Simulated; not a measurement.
# Cs2F6NaMo, a composed functional: a self-consistent calculation at fixed positions

Program: an electronic-structure code (development build), plane waves with its own PAW datasets. The cell is a known structure type with other elements put in, at an estimated volume. It was generated, and needn't be a real material.

## Input

Lengths are in Å, energies in eV and positions fractional. Keys for the starting density, mixing and convergence are left out.

```yaml
crystal:
  lattice:
    - [0.0, 4.680621, 4.680621]
    - [4.680621, 0.0, 4.680621]
    - [4.680621, 4.680621, 0.0]
  atoms:
    - { symbol: Cs, position: [0.25, 0.25, 0.25] }
    - { symbol: Cs, position: [0.75, 0.75, 0.75] }
    - { symbol: F, position: [0.765, 0.235, 0.235] }
    - { symbol: F, position: [0.235, 0.765, 0.235] }
    - { symbol: F, position: [0.235, 0.765, 0.765] }
    - { symbol: F, position: [0.765, 0.235, 0.765] }
    - { symbol: F, position: [0.235, 0.235, 0.765] }
    - { symbol: F, position: [0.765, 0.765, 0.235] }
    - { symbol: Na, position: [0.5, 0.5, 0.5] }
    - { symbol: Mo, position: [0.0, 0.0, 0.0] }
kpoints:
  mp_grid: { grid: [4, 4, 4], shift: [0.0, 0.0, 0.0] }
magnetization:
  spin_polarized: false
scf:
  occupations: { method: fermi_dirac, width: 0.0123 }
  lower_state_search: "off"
hamiltonian:
  pseudopotentials: { kind: paw }
  xc: { exchange: { rpw86: 0.65, slater: 0.35 }, correlation: lyp }
basis:
  ecutwfc: 420
```

## Result

- Free energy: -22491.3246 eV per cell, -2249.1325 eV per atom (its zero depends on the PAW datasets)
- Energy extrapolated to zero smearing: -22491.3063 eV per cell
- Valence electrons: 83
- k-points at the start of the run: 8
- Spin: not polarised

Electrons near each atom are the smooth valence density's integral over a sphere (radii in Å: Cs 1.40, F 0.96, Na 1.40, Mo 1.40). The spheres may overlap, only waves up to 11 Å⁻¹ are summed, and the values aren't ionic charges.

| Atom | Electrons |
|---|---|
| Cs 1 | 6.64 |
| Cs 2 | 6.64 |
| F 3 | 6.63 |
| F 4 | 6.63 |
| F 5 | 6.63 |
| F 6 | 6.63 |
| F 7 | 6.63 |
| F 8 | 6.63 |
| Na 9 | 8.21 |
| Mo 10 | 12.17 |

Long-wave Fourier components of the smooth valence density, as its integral over the cell times exp(-iG·r), in electrons:

| h k l | d, Å | Re | Im |
|---|---|---|---|
| 0 0 1 | 5.405 | 6.94 | 0.00 |
| 0 1 0 | 5.405 | 6.94 | 0.00 |
| 1 0 0 | 5.405 | 6.94 | 0.00 |
| 1 1 1 | 5.405 | 6.94 | 0.00 |
| 0 1 1 | 4.681 | 20.2 | 0.00 |
| 1 0 1 | 4.681 | 20.2 | 0.00 |
| 1 1 0 | 4.681 | 20.2 | 0.00 |
| 0 1 -1 | 3.310 | 11.1 | 0.00 |
| 1 0 -1 | 3.310 | 11.1 | 0.00 |
| 1 1 2 | 3.310 | 11.1 | 0.00 |
| 1 2 1 | 3.310 | 11.1 | 0.00 |
| 1 -1 0 | 3.310 | 11.1 | 0.00 |
| 2 1 1 | 3.310 | 11.1 | 0.00 |
| 1 1 -1 | 2.822 | -0.31 | 0.00 |

This state isn't known to be the ground state.
